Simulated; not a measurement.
# F4P2N2, PBE: a self-consistent calculation at fixed positions

Program: an electronic-structure code (development build), plane waves with its own PAW datasets. The cell matches entry 4344111 of the Crystallography Open Database, at 1.020 times its volume per atom.

## Input

Lengths are in Å, energies in eV and positions fractional. Keys for the starting density, mixing and convergence are left out.

```yaml
crystal:
  lattice:
    - [4.37387, 2.707874, 0.0]
    - [4.37387, -2.707874, 0.0]
    - [0.0, 0.0, -4.892292]
  atoms:
    - { symbol: F, position: [0.424, 0.826, 0.932] }
    - { symbol: F, position: [0.576, 0.174, 0.432] }
    - { symbol: F, position: [0.174, 0.576, 0.932] }
    - { symbol: F, position: [0.826, 0.424, 0.432] }
    - { symbol: P, position: [0.129, 0.871, 0.0] }
    - { symbol: P, position: [0.871, 0.129, 0.5] }
    - { symbol: "N", position: [0.915, 0.085, 0.797] }
    - { symbol: "N", position: [0.085, 0.915, 0.297] }
kpoints:
  mp_grid: { grid: [4, 4, 4], shift: [0.0, 0.0, 0.5] }
magnetization:
  spin_polarized: false
scf:
  occupations: { method: fermi_dirac, width: 0.0602 }
  lower_state_search: "off"
hamiltonian:
  pseudopotentials: { kind: paw }
  xc: pbe
basis:
  ecutwfc: 420
```

## Result

- Free energy: -5514.2631 eV per cell, -689.2829 eV per atom (its zero depends on the PAW datasets)
- Energy extrapolated to zero smearing: -5514.2631 eV per cell
- Valence electrons: 48
- k-points at the start of the run: 14
- Spin: not polarised

Electrons near each atom are the smooth valence density's integral over a sphere (radii in Å: F 0.96, P 1.39, N 1.02). The spheres may overlap, only waves up to 11 Å⁻¹ are summed, and the values aren't ionic charges.

| Atom | Electrons |
|---|---|
| F 1 | 6.92 |
| F 2 | 6.92 |
| F 3 | 6.92 |
| F 4 | 6.92 |
| P 5 | 11.00 |
| P 6 | 11.00 |
| N 7 | 5.65 |
| N 8 | 5.65 |

Long-wave Fourier components of the smooth valence density, as its integral over the cell times exp(-iG·r), in electrons:

| h k l | d, Å | Re | Im |
|---|---|---|---|
| 0 1 0 | 4.605 | 6.18 | 0.00 |
| 1 0 0 | 4.605 | 6.18 | 0.00 |
| 1 1 0 | 4.374 | 14.1 | 0.00 |
| 0 1 1 | 3.353 | -2.58 | 15.5 |
| 0 1 -1 | 3.353 | 2.58 | 15.5 |
| 1 0 1 | 3.353 | 2.58 | -15.5 |
| 1 0 -1 | 3.353 | -2.58 | -15.5 |
| 1 -1 0 | 2.708 | -13.7 | 0.00 |
| 1 2 0 | 2.567 | 11.1 | 0.00 |
| 2 1 0 | 2.567 | 11.1 | 0.00 |
| 0 0 2 | 2.446 | 9.30 | 17.7 |
| 1 -1 1 | 2.369 | -9.19 | 9.56 |
| 1 -1 -1 | 2.369 | 9.19 | 9.56 |
| 0 2 0 | 2.302 | 2.73 | 0.00 |

This state isn't known to be the ground state.
